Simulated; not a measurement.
# Cu2Cl2Ba2, a composed functional: a self-consistent calculation at fixed positions

Program: an electronic-structure code (development build), plane waves with its own PAW datasets. The cell is a known structure type with other elements put in, then strained and with its atoms displaced. It was generated, and needn't be a real material.

## Input

Lengths are in Å, energies in eV and positions fractional. Keys for the starting density, mixing and convergence are left out.

```yaml
crystal:
  lattice:
    - [4.628829, 0.087238, 0.133136]
    - [-2.238864, 4.104566, -0.010339]
    - [0.265878, 0.129664, 9.550066]
  atoms:
    - { symbol: Cu, position: [0.324534, 0.627583, 0.753605] }
    - { symbol: Cu, position: [0.628045, 0.350414, 0.256015] }
    - { symbol: Cl, position: [0.375811, 0.68323, 0.220188] }
    - { symbol: Cl, position: [0.54683, 0.329639, 0.727227] }
    - { symbol: Ba, position: [0.912422, 0.962993, 0.995271] }
    - { symbol: Ba, position: [0.984488, 0.921304, 0.510123] }
kpoints:
  mp_grid: { grid: [5, 4, 2], shift: [0.0, 0.5, 0.5] }
magnetization:
  spin_polarized: false
scf:
  occupations: { method: fermi_dirac }
  lower_state_search: "off"
hamiltonian:
  pseudopotentials: { kind: paw }
  xc: { exchange: { slater: 0.32, rpw86: 0.68 }, correlation: pbe }
basis:
  ecutwfc: 420
```

## Result

- Free energy: -27197.9749 eV per cell, -4532.9958 eV per atom (its zero depends on the PAW datasets)
- Energy extrapolated to zero smearing: -27197.9156 eV per cell
- Valence electrons: 72
- k-points at the start of the run: 20
- Spin: not polarised

Electrons near each atom are the smooth valence density's integral over a sphere (radii in Å: Cu 1.40, Cl 1.28, Ba 1.40). The spheres may overlap, only waves up to 11 Å⁻¹ are summed, and the values aren't ionic charges.

| Atom | Electrons |
|---|---|
| Cu 1 | 18.57 |
| Cu 2 | 18.28 |
| Cl 3 | 6.19 |
| Cl 4 | 6.29 |
| Ba 5 | 7.31 |
| Ba 6 | 7.30 |

Long-wave Fourier components of the smooth valence density, as its integral over the cell times exp(-iG·r), in electrons:

| h k l | d, Å | Re | Im |
|---|---|---|---|
| 0 0 1 | 9.536 | 0.02 | 0.85 |
| 0 0 2 | 4.768 | -31.9 | -1.76 |
| 0 1 0 | 4.145 | -15.5 | 2.54 |
| 1 0 0 | 4.099 | -17.0 | -1.51 |
| 1 -1 0 | 3.976 | 0.54 | -1.28 |
| 1 0 1 | 3.854 | 21.0 | 3.66 |
| 0 1 1 | 3.837 | -16.1 | -0.58 |
| 0 1 -1 | 3.766 | 17.1 | 2.64 |
| 1 -1 1 | 3.717 | -22.3 | 6.12 |
| 1 0 -1 | 3.684 | -21.5 | -2.81 |
| 1 -1 -1 | 3.624 | 21.6 | 5.25 |
| 1 0 2 | 3.209 | 29.2 | 7.09 |
| 0 0 3 | 3.179 | 0.30 | 0.73 |
| 0 1 2 | 3.169 | 30.2 | 3.59 |

This state isn't known to be the ground state.
